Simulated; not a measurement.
# TiS2Li, B3LYP: a self-consistent calculation at fixed positions

Program: an electronic-structure code (development build), plane waves with its own PAW datasets. The cell matches entry 1508368 of the Crystallography Open Database, at 0.972 times its volume per atom.

## Input

Lengths are in Å, energies in eV and positions fractional. Keys for the starting density, mixing and convergence are left out.

```yaml
crystal:
  lattice:
    - [3.375348, 0.0, 0.0]
    - [-1.687674, 2.923139, 0.0]
    - [0.0, 0.0, 5.644464]
  atoms:
    - { symbol: Ti, position: [0.0, 0.0, 0.0], spin: 1.0 }
    - { symbol: S, position: [0.3333, 0.6667, 0.25], spin: 0.0 }
    - { symbol: S, position: [0.6667, 0.3333, 0.75], spin: 0.0 }
    - { symbol: Li, position: [0.0, 0.0, 0.5], spin: 0.0 }
kpoints:
  mp_grid: { grid: [6, 6, 3], shift: [0, 0, 0] }
magnetization:
  spin_polarized: true
scf:
  occupations: { method: fermi_dirac }
hamiltonian:
  pseudopotentials: { kind: paw }
  xc: b3lyp
basis:
  ecutwfc: 420
```

## Result

- Free energy: -4529.6928 eV per cell, -1132.4232 eV per atom (its zero depends on the PAW datasets)
- Energy extrapolated to zero smearing: -4529.6920 eV per cell
- Valence electrons: 27
- k-points at the start of the run: 34
- Spin: collinear
- Total spin moment of the cell: about 1.0 μB

Electrons near each atom are the smooth valence density's integral over a sphere (radii in Å: Ti 1.40, S 1.32, Li 1.40). The spheres may overlap, only waves up to 11 Å⁻¹ are summed, and the values aren't ionic charges. The spin moments are the program's own, from other spheres that don't overlap.

| Atom | Electrons | Spin moment, μB |
|---|---|---|
| Ti 1 | 11.23 | 0.71 |
| S 2 | 5.65 | 0.01 |
| S 3 | 5.65 | 0.01 |
| Li 4 | 3.30 | 0.01 |

Long-wave Fourier components of the smooth valence density, as its integral over the cell times exp(-iG·r), in electrons:

| h k l | d, Å | Re | Im |
|---|---|---|---|
| 0 0 1 | 5.644 | 7.60 | 0.00 |
| 1 0 0 | 2.923 | 6.43 | 0.00 |
| 0 1 0 | 2.923 | 6.43 | 0.00 |
| 1 -1 0 | 2.923 | 6.43 | 0.00 |
| 0 0 2 | 2.822 | 3.78 | 0.00 |
| 1 0 1 | 2.596 | 1.16 | 0.00 |
| 1 0 -1 | 2.596 | 8.23 | 0.00 |
| 0 1 1 | 2.596 | 8.23 | 0.00 |
| 0 1 -1 | 2.596 | 1.16 | 0.00 |
| 1 -1 1 | 2.596 | 8.23 | 0.00 |
| 1 -1 -1 | 2.596 | 1.17 | 0.00 |
| 0 1 2 | 2.030 | 7.31 | 0.00 |
| 0 1 -2 | 2.030 | 7.16 | 0.00 |
| 1 0 2 | 2.030 | 7.16 | 0.00 |

This state isn't known to be the ground state. A hybrid can settle in a wrong state on a partly filled d or f shell, so these values are doubtful.
